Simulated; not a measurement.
# LaPb3, r2SCAN: a self-consistent calculation at fixed positions

Program: an electronic-structure code (development build), plane waves with its own PAW datasets. The cell is a known structure type with other elements put in, then strained and with its atoms displaced. It was generated, and needn't be a real material.

## Input

Lengths are in Å, energies in eV and positions fractional. Keys for the starting density, mixing and convergence are left out.

```yaml
crystal:
  lattice:
    - [5.038248, -0.043858, 0.032836]
    - [-0.043858, 4.88681, 0.026886]
    - [0.032836, 0.026886, 4.927968]
  atoms:
    - { symbol: La, position: [0.009061, 0.995183, 0.015713] }
    - { symbol: Pb, position: [0.002686, 0.507761, 0.515884] }
    - { symbol: Pb, position: [0.491598, 0.985197, 0.493184] }
    - { symbol: Pb, position: [0.490189, 0.499908, 0.995917] }
kpoints:
  mp_grid: { grid: [4, 4, 4], shift: [0.0, 0.0, 0.0] }
magnetization:
  spin_polarized: false
scf:
  occupations: { method: gaussian, width: 0.1734 }
  lower_state_search: "off"
hamiltonian:
  pseudopotentials: { kind: paw }
  xc: r2scan
basis:
  ecutwfc: 500
```

## Result

- Free energy: -42029.2970 eV per cell, -10507.3242 eV per atom (its zero depends on the PAW datasets)
- Energy extrapolated to zero smearing: -42029.2760 eV per cell
- Valence electrons: 53
- k-points at the start of the run: 36
- Spin: not polarised

Electrons near each atom are the smooth valence density's integral over a sphere (radii in Å: La 1.40, Pb 1.40). The spheres may overlap, only waves up to 11 Å⁻¹ are summed, and the values aren't ionic charges.

| Atom | Electrons |
|---|---|
| La 1 | 8.17 |
| Pb 2 | 12.06 |
| Pb 3 | 12.05 |
| Pb 4 | 12.05 |

Long-wave Fourier components of the smooth valence density, as its integral over the cell times exp(-iG·r), in electrons:

| h k l | d, Å | Re | Im |
|---|---|---|---|
| 1 0 0 | 5.037 | -3.60 | -1.85 |
| 0 0 1 | 4.927 | -3.61 | 0.18 |
| 0 1 0 | 4.886 | -3.68 | 1.74 |
| 1 0 1 | 3.546 | -3.76 | 0.29 |
| 1 -1 0 | 3.539 | -3.77 | 0.15 |
| 1 0 -1 | 3.499 | -3.73 | -0.75 |
| 0 1 1 | 3.489 | -3.78 | -3.01 |
| 1 1 0 | 3.476 | -3.68 | -0.28 |
| 0 1 -1 | 3.450 | -3.80 | 0.85 |
| 1 -1 1 | 2.876 | 25.0 | -0.52 |
| 1 -1 -1 | 2.873 | 24.9 | 0.64 |
| 1 1 1 | 2.864 | 24.7 | 0.33 |
| 1 1 -1 | 2.818 | 24.4 | 1.46 |
| 2 0 0 | 2.519 | 20.9 | 0.85 |

This state isn't known to be the ground state.
